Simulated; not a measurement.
# Nd2Sb4Cu2, PBE +U: a self-consistent calculation at fixed positions

Program: an electronic-structure code (development build), plane waves with its own PAW datasets. The cell matches entry 1526714 of the Crystallography Open Database, at 1.004 times its volume per atom.

## Input

Lengths are in Å, energies in eV and positions fractional. Keys for the starting density, mixing and convergence are left out.

```yaml
crystal:
  lattice:
    - [4.29480823, 0.0, 0.0]
    - [0.0, 4.29480823, 0.0]
    - [0.0, 0.0, 10.07975822]
  atoms:
    - { symbol: Nd, position: [0.25, 0.25, 0.2518] }
    - { symbol: Nd, position: [0.75, 0.75, 0.7482] }
    - { symbol: Sb, position: [0.25, 0.25, 0.6561] }
    - { symbol: Sb, position: [0.75, 0.75, 0.3439] }
    - { symbol: Sb, position: [0.75, 0.25, 0.5] }
    - { symbol: Sb, position: [0.25, 0.75, 0.5] }
    - { symbol: Cu, position: [0.75, 0.25, 0.0] }
    - { symbol: Cu, position: [0.25, 0.75, 0.0] }
kpoints:
  mp_grid: { grid: [4, 4, 2], shift: [0.5, 0.5, 0.5] }
magnetization:
  spin_polarized: true
scf:
  occupations: { method: fermi_dirac, width: 0.0175 }
hamiltonian:
  pseudopotentials: { kind: paw }
  xc: pbe
  hubbard:
    projectors: all-electron-ortho-atomic
    sites:
      - { species: Cu, l: d, u_eff: 4.76 }
      - { species: Nd, l: f, u_eff: 4.04 }
basis:
  ecutwfc: 420
```

## Result

- Free energy: -53841.5965 eV per cell, -6730.1996 eV per atom (its zero depends on the PAW datasets)
- Energy extrapolated to zero smearing: -53841.5924 eV per cell
- Valence electrons: 126
- k-points at the start of the run: 16 (the crystal's symmetry wasn't imposed)
- Spin: collinear
- Total spin moment of the cell: about -7.0 μB

Electrons near each atom are the smooth valence density's integral over a sphere (radii in Å: Nd 1.40, Sb 1.40, Cu 1.40). The spheres may overlap, only waves up to 11 Å⁻¹ are summed, and the values aren't ionic charges. The spin moments are the program's own, from other spheres that don't overlap.

| Atom | Electrons | Spin moment, μB |
|---|---|---|
| Nd 1 | 11.54 | -3.17 |
| Nd 2 | 11.54 | -3.17 |
| Sb 3 | 13.55 | -0.04 |
| Sb 4 | 13.55 | -0.04 |
| Sb 5 | 13.64 | -0.01 |
| Sb 6 | 13.64 | -0.01 |
| Cu 7 | 18.14 | -0.01 |
| Cu 8 | 18.14 | -0.01 |

Long-wave Fourier components of the smooth valence density, as its integral over the cell times exp(-iG·r), in electrons:

| h k l | d, Å | Re | Im |
|---|---|---|---|
| 0 0 1 | 10.080 | -7.29 | 0.00 |
| 0 0 2 | 5.040 | 28.8 | 0.00 |
| 0 1 1 | 3.951 | 0.65 | 0.00 |
| 0 1 -1 | 3.951 | -0.65 | 0.00 |
| 1 0 1 | 3.951 | 0.65 | 0.00 |
| 1 0 -1 | 3.951 | -0.65 | 0.00 |
| 0 0 3 | 3.360 | 31.0 | 0.00 |
| 0 1 2 | 3.269 | -17.0 | 0.00 |
| 0 1 -2 | 3.269 | 17.0 | 0.00 |
| 1 0 2 | 3.269 | -17.0 | 0.00 |
| 1 0 -2 | 3.269 | 17.0 | 0.00 |
| 1 1 0 | 3.037 | 16.2 | 0.00 |
| 1 -1 0 | 3.037 | -16.2 | 0.00 |
| 1 1 1 | 2.908 | 21.2 | 0.00 |

This state isn't known to be the ground state. An open f shell has many self-consistent states, and a run often ends in a higher one.
